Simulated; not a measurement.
# Sr2BiN2, PBE: a self-consistent calculation at fixed positions

Program: an electronic-structure code (development build), plane waves with its own PAW datasets. The cell is a known structure type with other elements put in, at an estimated volume. It was generated, and needn't be a real material.

## Input

Lengths are in Å, energies in eV and positions fractional. Keys for the starting density, mixing and convergence are left out.

```yaml
crystal:
  lattice:
    - [0.0, 4.180577, 0.0]
    - [4.180577, 0.0, 0.0]
    - [2.090288, 2.090288, -6.572427]
  atoms:
    - { symbol: Sr, position: [0.3443, 0.3443, 0.3114] }
    - { symbol: Sr, position: [0.6557, 0.6557, 0.6886] }
    - { symbol: Bi, position: [0.0, 0.0, 0.0] }
    - { symbol: "N", position: [0.1411, 0.1411, 0.7178] }
    - { symbol: "N", position: [0.8589, 0.8589, 0.2822] }
kpoints:
  mp_grid: { grid: [5, 5, 3], shift: [0.0, 0.0, 0.0] }
magnetization:
  spin_polarized: false
scf:
  occupations: { method: fermi_dirac }
  lower_state_search: "off"
hamiltonian:
  pseudopotentials: { kind: paw }
  xc: pbe
basis:
  ecutwfc: 420
```

## Result

- Free energy: -20251.2578 eV per cell, -4050.2516 eV per atom (its zero depends on the PAW datasets)
- Energy extrapolated to zero smearing: -20251.2200 eV per cell
- Valence electrons: 45
- k-points at the start of the run: 24
- Spin: not polarised

Electrons near each atom are the smooth valence density's integral over a sphere (radii in Å: Sr 1.40, Bi 1.40, N 1.02). The spheres may overlap, only waves up to 11 Å⁻¹ are summed, and the values aren't ionic charges.

| Atom | Electrons |
|---|---|
| Sr 1 | 8.03 |
| Sr 2 | 8.03 |
| Bi 3 | 13.58 |
| N 4 | 4.89 |
| N 5 | 4.89 |

Long-wave Fourier components of the smooth valence density, as its integral over the cell times exp(-iG·r), in electrons:

| h k l | d, Å | Re | Im |
|---|---|---|---|
| 0 0 1 | 6.572 | 4.83 | 0.00 |
| 0 1 0 | 3.984 | 8.43 | 0.00 |
| 0 1 1 | 3.984 | 8.43 | 0.00 |
| 1 0 0 | 3.984 | 8.43 | 0.00 |
| 1 0 1 | 3.984 | 8.43 | 0.00 |
| 0 0 2 | 3.286 | -5.53 | 0.00 |
| 0 1 2 | 3.025 | 10.7 | 0.00 |
| 0 1 -1 | 3.025 | 10.7 | 0.00 |
| 1 0 2 | 3.025 | 10.7 | 0.00 |
| 1 0 -1 | 3.025 | 10.7 | 0.00 |
| 1 -1 0 | 2.956 | 23.7 | 0.00 |
| 1 1 1 | 2.956 | 23.7 | 0.00 |
| 1 -1 1 | 2.696 | 2.49 | 0.00 |
| 1 -1 -1 | 2.696 | 2.49 | 0.00 |

This state isn't known to be the ground state.
